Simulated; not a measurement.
# Hf8O16, PBE +U: a self-consistent calculation at fixed positions

Program: an electronic-structure code (development build), plane waves with its own PAW datasets. The cell is a crystal's, with a point defect. It was generated, and needn't be a real material.

## Input

Lengths are in Å, energies in eV and positions fractional. Keys for the starting density, mixing and convergence are left out.

```yaml
crystal:
  lattice:
    - [0.0, 5.13192079, 5.13192079]
    - [5.13192079, 0.0, 5.13192079]
    - [5.13192079, 5.13192079, 0.0]
  atoms:
    - { symbol: Hf, position: [0.007755741, 0.007755741, 0.007755741] }
    - { symbol: Hf, position: [0.007755741, 0.007755741, 0.476732776] }
    - { symbol: Hf, position: [0.007755741, 0.476732776, 0.007755741] }
    - { symbol: Hf, position: [0.0, 0.5, 0.5] }
    - { symbol: Hf, position: [0.476732776, 0.007755741, 0.007755741] }
    - { symbol: Hf, position: [0.5, 0.0, 0.5] }
    - { symbol: Hf, position: [0.5, 0.5, 0.0] }
    - { symbol: Hf, position: [0.5, 0.5, 0.5] }
    - { symbol: O, position: [0.125, 0.125, 0.125] }
    - { symbol: O, position: [0.125, 0.125, 0.625] }
    - { symbol: O, position: [0.125, 0.625, 0.125] }
    - { symbol: O, position: [0.125, 0.625, 0.625] }
    - { symbol: O, position: [0.625, 0.125, 0.125] }
    - { symbol: O, position: [0.625, 0.125, 0.625] }
    - { symbol: O, position: [0.625, 0.625, 0.125] }
    - { symbol: O, position: [0.625, 0.625, 0.625] }
    - { symbol: O, position: [0.375, 0.375, 0.375] }
    - { symbol: O, position: [0.375, 0.375, 0.875] }
    - { symbol: O, position: [0.375, 0.875, 0.375] }
    - { symbol: O, position: [0.375, 0.875, 0.875] }
    - { symbol: O, position: [0.875, 0.375, 0.375] }
    - { symbol: O, position: [0.875, 0.375, 0.875] }
    - { symbol: O, position: [0.875, 0.875, 0.375] }
    - { symbol: O, position: [0.875, 0.875, 0.875], spin: 1.0 }
kpoints:
  mp_grid: { grid: [3, 3, 3], shift: [0.0, 0.0, 0.0] }
magnetization:
  spin_polarized: true
scf:
  occupations: { method: fermi_dirac }
hamiltonian:
  pseudopotentials: { kind: paw }
  xc: pbe
  hubbard:
    projectors: all-electron-ortho-atomic
    sites: [{ species: O, l: p, u_eff: 8.31 }]
basis:
  ecutwfc: 420
total_charge: 1
```

## Result

- Free energy: -134853.0279 eV per cell, -5618.8762 eV per atom (its zero depends on the PAW datasets)
- Energy extrapolated to zero smearing: -134853.0279 eV per cell
- Valence electrons: 303
- k-points at the start of the run: 14 (the crystal's symmetry wasn't imposed)
- Spin: collinear

Electrons near each atom are the smooth valence density's integral over a sphere (radii in Å: Hf 1.40, O 0.95). The spheres may overlap, only waves up to 11 Å⁻¹ are summed, and the values aren't ionic charges. The spin moments are the program's own, from other spheres that don't overlap.

| Atom | Electrons | Spin moment, μB |
|---|---|---|
| Hf 1 | 23.84 | 0.00 |
| Hf 2 | 23.84 | 0.00 |
| Hf 3 | 23.84 | 0.00 |
| Hf 4 | 23.78 | 0.00 |
| Hf 5 | 23.84 | 0.00 |
| Hf 6 | 23.78 | 0.00 |
| Hf 7 | 23.78 | 0.00 |
| Hf 8 | 23.78 | 0.00 |
| O 9 | 6.03 | 0.01 |
| O 10 | 5.87 | 0.06 |
| O 11 | 5.88 | 0.00 |
| O 12 | 5.88 | 0.00 |
| O 13 | 5.88 | 0.00 |
| O 14 | 5.88 | 0.00 |
| O 15 | 5.87 | 0.06 |
| O 16 | 5.89 | 0.00 |
| O 17 | 5.89 | 0.01 |
| O 18 | 5.91 | 0.00 |
| O 19 | 5.91 | 0.00 |
| O 20 | 5.91 | 0.00 |
| O 21 | 5.91 | 0.00 |
| O 22 | 5.91 | 0.00 |
| O 23 | 5.91 | 0.00 |
| O 24 | 5.56 | 0.83 |

Long-wave Fourier components of the smooth valence density, as its integral over the cell times exp(-iG·r), in electrons:

| h k l | d, Å | Re | Im |
|---|---|---|---|
| 0 0 1 | 5.926 | -0.06 | -6.68 |
| 0 1 0 | 5.926 | -0.06 | -6.68 |
| 1 0 0 | 5.926 | -0.06 | -6.68 |
| 1 1 1 | 5.926 | 0.06 | -6.68 |
| 0 1 1 | 5.132 | 0.00 | -8.62 |
| 1 0 1 | 5.132 | 0.00 | -8.62 |
| 1 1 0 | 5.132 | 0.00 | -8.49 |
| 0 1 -1 | 3.629 | 0.47 | 0.00 |
| 1 0 -1 | 3.629 | 0.47 | 0.00 |
| 1 1 2 | 3.629 | -0.32 | 0.00 |
| 1 2 1 | 3.629 | -0.47 | 0.00 |
| 1 -1 0 | 3.629 | 0.32 | 0.00 |
| 2 1 1 | 3.629 | -0.47 | 0.00 |
| 0 1 2 | 3.095 | -0.63 | -1.94 |

This state isn't known to be the ground state.
